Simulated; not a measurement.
# Br4S4Sb4, LDA: a self-consistent calculation at fixed positions

Program: an electronic-structure code (development build), plane waves with its own PAW datasets. The cell matches entry 1521208 of the Crystallography Open Database, at 1.015 times its volume per atom.

## Input

Lengths are in Å, energies in eV and positions fractional. Keys for the starting density, mixing and convergence are left out.

```yaml
crystal:
  lattice:
    - [8.218247, 0.0, 0.0]
    - [0.0, 9.747738, 0.0]
    - [0.0, 0.0, 3.953361]
  atoms:
    - { symbol: Br, position: [0.5132, 0.8232, 0.25] }
    - { symbol: Br, position: [0.4868, 0.1768, 0.75] }
    - { symbol: Br, position: [0.0132, 0.6768, 0.25] }
    - { symbol: Br, position: [0.9868, 0.3232, 0.75] }
    - { symbol: S, position: [0.837, 0.0482, 0.25] }
    - { symbol: S, position: [0.163, 0.9518, 0.75] }
    - { symbol: S, position: [0.337, 0.4518, 0.25] }
    - { symbol: S, position: [0.663, 0.5482, 0.75] }
    - { symbol: Sb, position: [0.1231, 0.1321, 0.25] }
    - { symbol: Sb, position: [0.8769, 0.8679, 0.75] }
    - { symbol: Sb, position: [0.6231, 0.3679, 0.25] }
    - { symbol: Sb, position: [0.3769, 0.6321, 0.75] }
kpoints:
  mp_grid: { grid: [3, 2, 5], shift: [0.5, 0.0, 0.5] }
magnetization:
  spin_polarized: false
scf:
  occupations: { method: gaussian, width: 0.0319 }
  lower_state_search: "off"
hamiltonian:
  pseudopotentials: { kind: paw }
  xc: lda
basis:
  ecutwfc: 420
```

## Result

- Free energy: -39602.1766 eV per cell, -3300.1814 eV per atom (its zero depends on the PAW datasets)
- Energy extrapolated to zero smearing: -39602.1766 eV per cell
- Valence electrons: 112
- k-points at the start of the run: 12
- Spin: not polarised

Electrons near each atom are the smooth valence density's integral over a sphere (radii in Å: Br 1.40, S 1.32, Sb 1.40). The spheres may overlap, only waves up to 11 Å⁻¹ are summed, and the values aren't ionic charges.

| Atom | Electrons |
|---|---|
| Br 1 | 6.00 |
| Br 2 | 6.00 |
| Br 3 | 6.00 |
| Br 4 | 6.00 |
| S 5 | 5.27 |
| S 6 | 5.27 |
| S 7 | 5.27 |
| S 8 | 5.27 |
| Sb 9 | 12.92 |
| Sb 10 | 12.92 |
| Sb 11 | 12.92 |
| Sb 12 | 12.92 |

Long-wave Fourier components of the smooth valence density, as its integral over the cell times exp(-iG·r), in electrons:

| h k l | d, Å | Re | Im |
|---|---|---|---|
| 1 1 0 | 6.283 | 24.4 | 0.00 |
| 1 -1 0 | 6.283 | 24.4 | 0.00 |
| 0 2 0 | 4.874 | -2.03 | 0.00 |
| 1 2 0 | 4.192 | -23.9 | 0.00 |
| 1 -2 0 | 4.192 | 23.9 | 0.00 |
| 2 0 0 | 4.109 | 11.2 | 0.00 |
| 2 1 0 | 3.786 | -24.3 | 0.00 |
| 2 -1 0 | 3.786 | 24.3 | 0.00 |
| 0 1 1 | 3.663 | -20.1 | 0.00 |
| 0 1 -1 | 3.663 | 20.1 | 0.00 |
| 1 1 1 | 3.346 | -7.50 | 0.00 |
| 1 1 -1 | 3.346 | 7.50 | 0.00 |
| 1 -1 1 | 3.346 | -7.50 | 0.00 |
| 1 -1 -1 | 3.346 | 7.50 | 0.00 |

This state isn't known to be the ground state.
